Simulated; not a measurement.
# Lu2Si4S4Bi4, PBE: a self-consistent calculation at fixed positions

Program: an electronic-structure code (development build), plane waves with its own PAW datasets. The cell is a stack of two films. It was generated, and needn't be a real material.

## Input

Lengths are in Å, energies in eV and positions fractional. Keys for the starting density, mixing and convergence are left out.

```yaml
crystal:
  lattice:
    - [3.625836, 0.052202, -0.002715]
    - [-0.868639, 3.504342, 0.089295]
    - [-0.017128, 0.599585, 23.587788]
  atoms:
    - { symbol: Lu, position: [0.495047, 0.576555, 0.038396] }
    - { symbol: Lu, position: [0.467237, 0.547889, 0.205739] }
    - { symbol: Si, position: [0.804245, 0.232854, 0.124245] }
    - { symbol: Si, position: [0.845527, 0.235436, 0.290601] }
    - { symbol: Si, position: [0.141716, 0.977252, 0.121669] }
    - { symbol: Si, position: [0.149657, 0.934485, 0.290753] }
    - { symbol: S, position: [0.520229, 0.265993, 0.463165] }
    - { symbol: S, position: [0.528485, 0.264331, 0.628943] }
    - { symbol: S, position: [0.527516, 0.318507, 0.787622] }
    - { symbol: S, position: [0.54296, 0.310011, 0.955764] }
    - { symbol: Bi, position: [0.036772, 0.815858, 0.381839] }
    - { symbol: Bi, position: [0.046734, 0.773199, 0.547578] }
    - { symbol: Bi, position: [0.008015, 0.812314, 0.707003] }
    - { symbol: Bi, position: [0.028861, 0.774427, 0.873305] }
kpoints:
  mp_grid: { grid: [5, 5, 1], shift: [0.0, 0.5, 0.5] }
magnetization:
  spin_polarized: false
scf:
  occupations: { method: cold, width: 0.0107 }
  lower_state_search: "off"
hamiltonian:
  pseudopotentials: { kind: paw }
  xc: pbe
basis:
  ecutwfc: 420
```

## Result

- Free energy: -85192.7009 eV per cell, -6085.1929 eV per atom (its zero depends on the PAW datasets)
- Energy extrapolated to zero smearing: -85192.7007 eV per cell
- Valence electrons: 150
- k-points at the start of the run: 13
- Spin: not polarised

Electrons near each atom are the smooth valence density's integral over a sphere (radii in Å: Lu 1.40, Si 1.40, S 1.32, Bi 1.40). The spheres may overlap, only waves up to 11 Å⁻¹ are summed, and the values aren't ionic charges.

| Atom | Electrons |
|---|---|
| Lu 1 | 23.16 |
| Lu 2 | 23.05 |
| Si 3 | 4.33 |
| Si 4 | 4.20 |
| Si 5 | 4.25 |
| Si 6 | 4.62 |
| S 7 | 5.15 |
| S 8 | 5.19 |
| S 9 | 5.15 |
| S 10 | 5.46 |
| Bi 11 | 13.03 |
| Bi 12 | 12.59 |
| Bi 13 | 12.60 |
| Bi 14 | 12.59 |

Long-wave Fourier components of the smooth valence density, as its integral over the cell times exp(-iG·r), in electrons:

| h k l | d, Å | Re | Im |
|---|---|---|---|
| 0 0 1 | 23.565 | 13.1 | -13.3 |
| 0 0 2 | 11.783 | -0.30 | -12.2 |
| 0 0 3 | 7.855 | 0.04 | -0.16 |
| 0 0 4 | 5.891 | 8.63 | 2.21 |
| 0 0 5 | 4.713 | 15.7 | -11.7 |
| 0 0 6 | 3.928 | 0.56 | -55.3 |
| 1 0 0 | 3.532 | -11.0 | -8.47 |
| 0 1 0 | 3.513 | -24.4 | 33.6 |
| 0 1 1 | 3.501 | -25.6 | 18.8 |
| 1 0 1 | 3.498 | -35.6 | 26.8 |
| 1 0 -1 | 3.487 | -28.1 | -23.3 |
| 0 1 -1 | 3.449 | -24.3 | -18.3 |
| 0 1 2 | 3.414 | -3.26 | 19.1 |
| 1 0 2 | 3.393 | -5.43 | 25.4 |

This state isn't known to be the ground state.
